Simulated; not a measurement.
# K2Li2S2O8, revPBE: a self-consistent calculation at fixed positions

Program: an electronic-structure code (development build), plane waves with its own PAW datasets. The cell is strained, with displaced atoms. It was generated, and needn't be a real material.

## Input

Lengths are in Å, energies in eV and positions fractional. Keys for the starting density, mixing and convergence are left out.

```yaml
crystal:
  lattice:
    - [2.569739, 4.724326, 0.032322]
    - [-2.501567, 4.684967, -0.146996]
    - [0.298071, -0.110052, 8.688767]
  atoms:
    - { symbol: K, position: [0.99724, 0.98798, 0.984808] }
    - { symbol: K, position: [0.01925, 0.984308, 0.496045] }
    - { symbol: Li, position: [0.329485, 0.353251, 0.316053] }
    - { symbol: Li, position: [0.656314, 0.674207, 0.816209] }
    - { symbol: S, position: [0.344589, 0.336011, 0.708516] }
    - { symbol: S, position: [0.664861, 0.694883, 0.201576] }
    - { symbol: O, position: [0.337456, 0.324684, 0.537327] }
    - { symbol: O, position: [0.653717, 0.685657, 0.048869] }
    - { symbol: O, position: [0.343038, 0.089622, 0.759581] }
    - { symbol: O, position: [0.959829, 0.415592, 0.256048] }
    - { symbol: O, position: [0.572417, 0.38303, 0.764811] }
    - { symbol: O, position: [0.64633, 0.951064, 0.266913] }
    - { symbol: O, position: [0.075172, 0.549874, 0.75861] }
    - { symbol: O, position: [0.431459, 0.617624, 0.260113] }
kpoints:
  mp_grid: { grid: [4, 4, 2], shift: [0.5, 0.5, 0.0] }
magnetization:
  spin_polarized: false
scf:
  occupations: { method: fermi_dirac }
  lower_state_search: "off"
hamiltonian:
  pseudopotentials: { kind: paw }
  xc: revpbe
basis:
  ecutwfc: 420
```

## Result

- Free energy: -9853.5405 eV per cell, -703.8243 eV per atom (its zero depends on the PAW datasets)
- Energy extrapolated to zero smearing: -9853.5405 eV per cell
- Valence electrons: 84
- k-points at the start of the run: 16
- Spin: not polarised

Electrons near each atom are the smooth valence density's integral over a sphere (radii in Å: K 1.40, Li 1.40, S 1.32, O 0.95). The spheres may overlap, only waves up to 11 Å⁻¹ are summed, and the values aren't ionic charges.

| Atom | Electrons |
|---|---|
| K 1 | 7.81 |
| K 2 | 7.81 |
| Li 3 | 3.93 |
| Li 4 | 3.44 |
| S 5 | 11.66 |
| S 6 | 10.58 |
| O 7 | 5.97 |
| O 8 | 6.21 |
| O 9 | 6.10 |
| O 10 | 5.87 |
| O 11 | 6.00 |
| O 12 | 6.09 |
| O 13 | 6.29 |
| O 14 | 5.82 |

Long-wave Fourier components of the smooth valence density, as the integral over the cell of the density times exp(-iG·r), in electrons:

| h k l | d, Å | Re | Im |
|---|---|---|---|
| 0 0 1 | 8.671 | -0.03 | 0.12 |
| 1 1 0 | 4.703 | -5.05 | 1.87 |
| 1 0 0 | 4.488 | -4.87 | -2.15 |
| 0 1 0 | 4.427 | -5.03 | -0.57 |
| 0 0 2 | 4.335 | -18.8 | -0.05 |
| 1 1 -1 | 4.179 | 9.73 | -11.6 |
| 1 1 1 | 4.090 | -9.84 | -10.2 |
| 1 0 1 | 4.069 | 12.0 | 12.1 |
| 0 1 -1 | 4.065 | -12.0 | 12.1 |
| 1 0 -1 | 3.907 | -11.9 | 11.4 |
| 0 1 1 | 3.831 | 11.7 | 10.5 |
| 1 1 -2 | 3.229 | 16.7 | -3.84 |
| 0 1 -2 | 3.217 | 16.6 | 0.05 |
| 1 0 2 | 3.199 | 15.0 | 2.71 |

This state isn't known to be the ground state.
